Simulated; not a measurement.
# Hg2Ag4I4S2, r2SCAN: a self-consistent calculation at fixed positions

Program: an electronic-structure code (development build), plane waves with its own PAW datasets. The cell is a slab in vacuum. It was generated, and needn't be a real material.

## Input

Lengths are in Å, energies in eV and positions fractional. Keys for the starting density, mixing and convergence are left out.

```yaml
crystal:
  lattice:
    - [7.9318, 0.0, 0.0]
    - [-3.31852, -6.503613, 0.0]
    - [0.0, 0.0, 21.99349515]
  atoms:
    - { symbol: Hg, position: [0.010497, 0.027177, 0.38647791] }
    - { symbol: Hg, position: [0.971545, 0.985701, 0.54694529] }
    - { symbol: Ag, position: [0.679672, 0.491357, 0.41527717] }
    - { symbol: Ag, position: [0.331708, 0.48298, 0.58220958] }
    - { symbol: Ag, position: [0.343974, 0.866049, 0.42479113] }
    - { symbol: Ag, position: [0.681057, 0.174763, 0.58183654] }
    - { symbol: I, position: [0.326478, 0.440841, 0.45577419] }
    - { symbol: I, position: [0.707186, 0.560587, 0.61332844] }
    - { symbol: I, position: [0.690176, 0.122799, 0.4591576] }
    - { symbol: I, position: [0.271975, 0.825563, 0.61352209] }
    - { symbol: S, position: [0.00574, 0.784719, 0.46431907] }
    - { symbol: S, position: [0.99714, 0.242556, 0.60846374] }
kpoints:
  mp_grid: { grid: [3, 3, 1], shift: [0.0, 0.0, 0.0] }
magnetization:
  spin_polarized: false
scf:
  occupations: { method: cold, width: 0.1614 }
  lower_state_search: "off"
hamiltonian:
  pseudopotentials: { kind: paw }
  xc: r2scan
efield:
  axis: 3
  dipole_correction: true
basis:
  ecutwfc: 500
```

## Result

- Free energy: -89994.2647 eV per cell, -7499.5221 eV per atom (its zero depends on the PAW datasets)
- Energy extrapolated to zero smearing: -89994.2538 eV per cell
- Valence electrons: 196
- k-points at the start of the run: 5
- Spin: not polarised

Electrons near each atom are the smooth valence density's integral over a sphere (radii in Å: Hg 1.40, Ag 1.40, I 1.40, S 1.32). The spheres may overlap, only waves up to 11 Å⁻¹ are summed, and the values aren't ionic charges.

| Atom | Electrons |
|---|---|
| Hg 1 | 18.51 |
| Hg 2 | 18.71 |
| Ag 3 | 17.89 |
| Ag 4 | 17.99 |
| Ag 5 | 17.93 |
| Ag 6 | 18.02 |
| I 7 | 15.09 |
| I 8 | 15.07 |
| I 9 | 15.14 |
| I 10 | 15.04 |
| S 11 | 5.30 |
| S 12 | 5.42 |

Long-wave Fourier components of the smooth valence density, as its integral over the cell times exp(-iG·r), in electrons:

| h k l | d, Å | Re | Im |
|---|---|---|---|
| 0 0 1 | 21.994 | -168 | 8.87 |
| 0 0 2 | 10.997 | 96.1 | -11.0 |
| 0 0 3 | 7.331 | -11.4 | 4.11 |
| 1 0 0 | 7.065 | -5.55 | 4.03 |
| 1 0 1 | 6.727 | 5.44 | -8.47 |
| 1 0 -1 | 6.727 | 6.46 | 1.15 |
| 0 1 0 | 6.504 | 11.4 | -3.81 |
| 1 -1 0 | 6.470 | 11.4 | -0.92 |
| 0 1 1 | 6.237 | -11.2 | -5.75 |
| 0 1 -1 | 6.237 | -9.43 | 16.1 |
| 1 -1 1 | 6.207 | -13.8 | -10.1 |
| 1 -1 -1 | 6.207 | -4.67 | 6.95 |
| 1 0 2 | 5.944 | -4.78 | 6.56 |
| 1 0 -2 | 5.944 | -7.37 | -1.31 |

This state isn't known to be the ground state.
